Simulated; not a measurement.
# Ca2CuN3, a composed functional: a self-consistent calculation at fixed positions

Program: an electronic-structure code (development build), plane waves with its own PAW datasets. The cell is a known structure type with other elements put in, at an estimated volume. It was generated, and needn't be a real material.

## Input

Lengths are in Å, energies in eV and positions fractional. Keys for the starting density, mixing and convergence are left out.

```yaml
crystal:
  lattice:
    - [0.0, 0.0, 3.256384]
    - [0.0, -3.775966, 0.0]
    - [6.114587, 1.887983, -1.628192]
  atoms:
    - { symbol: Ca, position: [0.65, 0.15, 0.3] }
    - { symbol: Ca, position: [0.35, 0.85, 0.7] }
    - { symbol: Cu, position: [0.0, 0.5, 0.0] }
    - { symbol: "N", position: [0.84, 0.34, 0.68] }
    - { symbol: "N", position: [0.16, 0.66, 0.32] }
    - { symbol: "N", position: [0.0, 0.0, 0.0] }
kpoints:
  mp_grid: { grid: [6, 5, 3], shift: [0.5, 0.0, 0.5] }
magnetization:
  spin_polarized: false
scf:
  occupations: { method: fermi_dirac, width: 0.0338 }
  lower_state_search: "off"
hamiltonian:
  pseudopotentials: { kind: paw }
  xc:
    exchange: { pbe: { weight: 1.0, kappa: 1.074, mu: 0.27 } }
    correlation: pbe
basis:
  ecutwfc: 420
```

## Result

- Free energy: -11478.7659 eV per cell, -1913.1277 eV per atom (its zero depends on the PAW datasets)
- Energy extrapolated to zero smearing: -11478.7527 eV per cell
- Valence electrons: 54
- k-points at the start of the run: 45
- Spin: not polarised

Electrons near each atom are the smooth valence density's integral over a sphere (radii in Å: Ca 1.40, Cu 1.40, N 1.02). The spheres may overlap, only waves up to 11 Å⁻¹ are summed, and the values aren't ionic charges.

| Atom | Electrons |
|---|---|
| Ca 1 | 8.77 |
| Ca 2 | 8.77 |
| Cu 3 | 19.46 |
| N 4 | 4.69 |
| N 5 | 4.69 |
| N 6 | 4.80 |

Long-wave Fourier components of the smooth valence density, as its integral over the cell times exp(-iG·r), in electrons:

| h k l | d, Å | Re | Im |
|---|---|---|---|
| 0 0 1 | 6.115 | 13.0 | 0.00 |
| 0 1 0 | 3.608 | -8.12 | 0.00 |
| 0 1 -1 | 3.608 | -8.12 | 0.00 |
| 1 0 0 | 3.147 | 15.1 | 0.00 |
| 1 0 -1 | 3.147 | 15.1 | 0.00 |
| 0 0 2 | 3.057 | 4.20 | 0.00 |
| 0 1 1 | 2.770 | -14.4 | 0.00 |
| 0 1 -2 | 2.770 | -14.4 | 0.00 |
| 1 0 1 | 2.544 | 19.7 | 0.00 |
| 1 0 -2 | 2.544 | 19.7 | 0.00 |
| 1 1 -1 | 2.466 | -25.3 | 0.00 |
| 1 -1 0 | 2.466 | -25.3 | 0.00 |
| 1 1 0 | 2.287 | -5.10 | 0.00 |
| 1 1 -2 | 2.287 | -5.10 | 0.00 |

This state isn't known to be the ground state.
